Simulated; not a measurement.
# BaTiO3, r2SCAN: a self-consistent calculation at fixed positions

Program: an electronic-structure code (development build), plane waves with its own PAW datasets. The cell matches entry 9014743 of the Crystallography Open Database, at 0.976 times its volume per atom.

## Input

Lengths are in Å, energies in eV and positions fractional. Keys for the starting density, mixing and convergence are left out.

```yaml
crystal:
  lattice:
    - [3.97112575, 0.0, 0.0]
    - [0.01115875, 3.97110591, 0.0]
    - [0.01115875, 0.01112899, 3.97109599]
  atoms:
    - { symbol: Ba, position: [0.0, 0.0, 0.0] }
    - { symbol: Ti, position: [0.4872, 0.4872, 0.4872] }
    - { symbol: O, position: [0.5109, 0.5109, 0.0193] }
    - { symbol: O, position: [0.0193, 0.5109, 0.5109] }
    - { symbol: O, position: [0.5109, 0.0193, 0.5109] }
kpoints:
  mp_grid: { grid: [5, 5, 5], shift: [0.0, 0.0, 0.0] }
magnetization:
  spin_polarized: false
scf:
  occupations: { method: fermi_dirac }
  lower_state_search: "off"
hamiltonian:
  pseudopotentials: { kind: paw }
  xc: r2scan
basis:
  ecutwfc: 500
```

## Result

- Free energy: -10183.7922 eV per cell, -2036.7584 eV per atom (its zero depends on the PAW datasets)
- Energy extrapolated to zero smearing: -10183.7922 eV per cell
- Valence electrons: 40
- k-points at the start of the run: 19
- Spin: not polarised

Electrons near each atom are the smooth valence density's integral over a sphere (radii in Å: Ba 1.40, Ti 1.40, O 0.95). The spheres may overlap, only waves up to 11 Å⁻¹ are summed, and the values aren't ionic charges.

| Atom | Electrons |
|---|---|
| Ba 1 | 7.45 |
| Ti 2 | 12.02 |
| O 3 | 5.77 |
| O 4 | 5.77 |
| O 5 | 5.77 |

Long-wave Fourier components of the smooth valence density, as its integral over the cell times exp(-iG·r), in electrons:

| h k l | d, Å | Re | Im |
|---|---|---|---|
| 1 0 0 | 3.971 | -8.52 | -0.63 |
| 0 0 1 | 3.971 | -8.52 | -0.63 |
| 0 1 0 | 3.971 | -8.52 | -0.63 |
| 1 0 1 | 2.812 | 5.47 | 2.18 |
| 1 1 0 | 2.812 | 5.47 | 2.18 |
| 0 1 1 | 2.812 | 5.47 | 2.18 |
| 1 0 -1 | 2.804 | 5.42 | 0.00 |
| 1 -1 0 | 2.804 | 5.42 | 0.00 |
| 0 1 -1 | 2.804 | 5.42 | 0.00 |
| 1 1 1 | 2.299 | 6.84 | -4.20 |
| 1 1 -1 | 2.291 | 6.98 | -1.41 |
| 1 -1 -1 | 2.291 | 6.98 | 1.41 |
| 1 -1 1 | 2.291 | 6.98 | -1.41 |
| 2 0 0 | 1.986 | 14.5 | -0.83 |

This state isn't known to be the ground state.
